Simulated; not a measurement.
# O8Zn2Ag3Ge2, r2SCAN: a self-consistent calculation at fixed positions

Program: an electronic-structure code (development build), plane waves with its own PAW datasets. The cell is a crystal's, with a point defect. It was generated, and needn't be a real material.

## Input

Lengths are in Å, energies in eV and positions fractional. Keys for the starting density, mixing and convergence are left out.

```yaml
crystal:
  lattice:
    - [7.068162, -0.023689, -0.043253]
    - [-0.018648, 5.685489, 0.017133]
    - [-0.009964, 0.016721, 5.541444]
  atoms:
    - { symbol: O, position: [0.288051, 0.776049, 0.341973] }
    - { symbol: O, position: [0.762884, 0.220913, 0.861154] }
    - { symbol: Zn, position: [0.012603, 0.190357, 0.011471] }
    - { symbol: Zn, position: [0.535662, 0.83342, 0.511284] }
    - { symbol: O, position: [0.721483, 0.621557, 0.433935] }
    - { symbol: O, position: [0.248554, 0.364656, 0.927671] }
    - { symbol: O, position: [0.526393, 0.105372, 0.396855] }
    - { symbol: O, position: [0.053657, 0.88729, 0.876006] }
    - { symbol: Ag, position: [0.754012, 0.67081, 0.011591] }
    - { symbol: Ag, position: [0.249725, 0.296381, 0.484033] }
    - { symbol: Ge, position: [0.261067, 0.687025, 0.00785] }
    - { symbol: Ge, position: [0.768227, 0.329703, 0.526667] }
    - { symbol: O, position: [0.916715, 0.169352, 0.372931] }
    - { symbol: O, position: [0.422366, 0.854368, 0.828454] }
    - { symbol: Ag, position: [0.996197, 0.805564, 0.50622] }
kpoints:
  mp_grid: { grid: [3, 3, 3], shift: [0.5, 0.5, 0.0] }
magnetization:
  spin_polarized: false
scf:
  occupations: { method: fermi_dirac, width: 0.0248 }
  lower_state_search: "off"
hamiltonian:
  pseudopotentials: { kind: paw }
  xc: r2scan
basis:
  ecutwfc: 500
```

## Result

- Free energy: -42608.4295 eV per cell, -2840.5620 eV per atom (its zero depends on the PAW datasets)
- Energy extrapolated to zero smearing: -42608.4137 eV per cell
- Valence electrons: 157
- k-points at the start of the run: 14
- Spin: not polarised

Electrons near each atom are the smooth valence density's integral over a sphere (radii in Å: O 0.95, Zn 1.40, Ag 1.40, Ge 1.40). The spheres may overlap, only waves up to 11 Å⁻¹ are summed, and the values aren't ionic charges.

| Atom | Electrons |
|---|---|
| O 1 | 5.60 |
| O 2 | 5.56 |
| Zn 3 | 11.70 |
| Zn 4 | 12.69 |
| O 5 | 5.77 |
| O 6 | 5.58 |
| O 7 | 5.65 |
| O 8 | 5.65 |
| Ag 9 | 17.76 |
| Ag 10 | 17.78 |
| Ge 11 | 13.70 |
| Ge 12 | 14.29 |
| O 13 | 5.82 |
| O 14 | 5.66 |
| Ag 15 | 18.06 |

Long-wave Fourier components of the smooth valence density, as its integral over the cell times exp(-iG·r), in electrons:

| h k l | d, Å | Re | Im |
|---|---|---|---|
| 1 0 0 | 7.068 | 16.3 | 1.15 |
| 0 1 0 | 5.685 | 0.79 | 13.5 |
| 0 0 1 | 5.541 | -17.4 | 0.55 |
| 1 -1 0 | 4.444 | 5.55 | 3.91 |
| 1 1 0 | 4.416 | 0.53 | -12.0 |
| 1 0 -1 | 4.378 | 7.42 | -3.43 |
| 1 0 1 | 4.344 | 5.13 | -2.48 |
| 0 1 1 | 3.980 | -8.42 | 14.5 |
| 0 1 -1 | 3.956 | -8.32 | 10.7 |
| 2 0 0 | 3.534 | -22.0 | 4.69 |
| 1 -1 -1 | 3.483 | 1.63 | 15.0 |
| 1 1 -1 | 3.454 | 10.0 | -14.1 |
| 1 1 1 | 3.453 | 7.70 | -6.88 |
| 1 -1 1 | 3.451 | 4.11 | 9.53 |

This state isn't known to be the ground state.
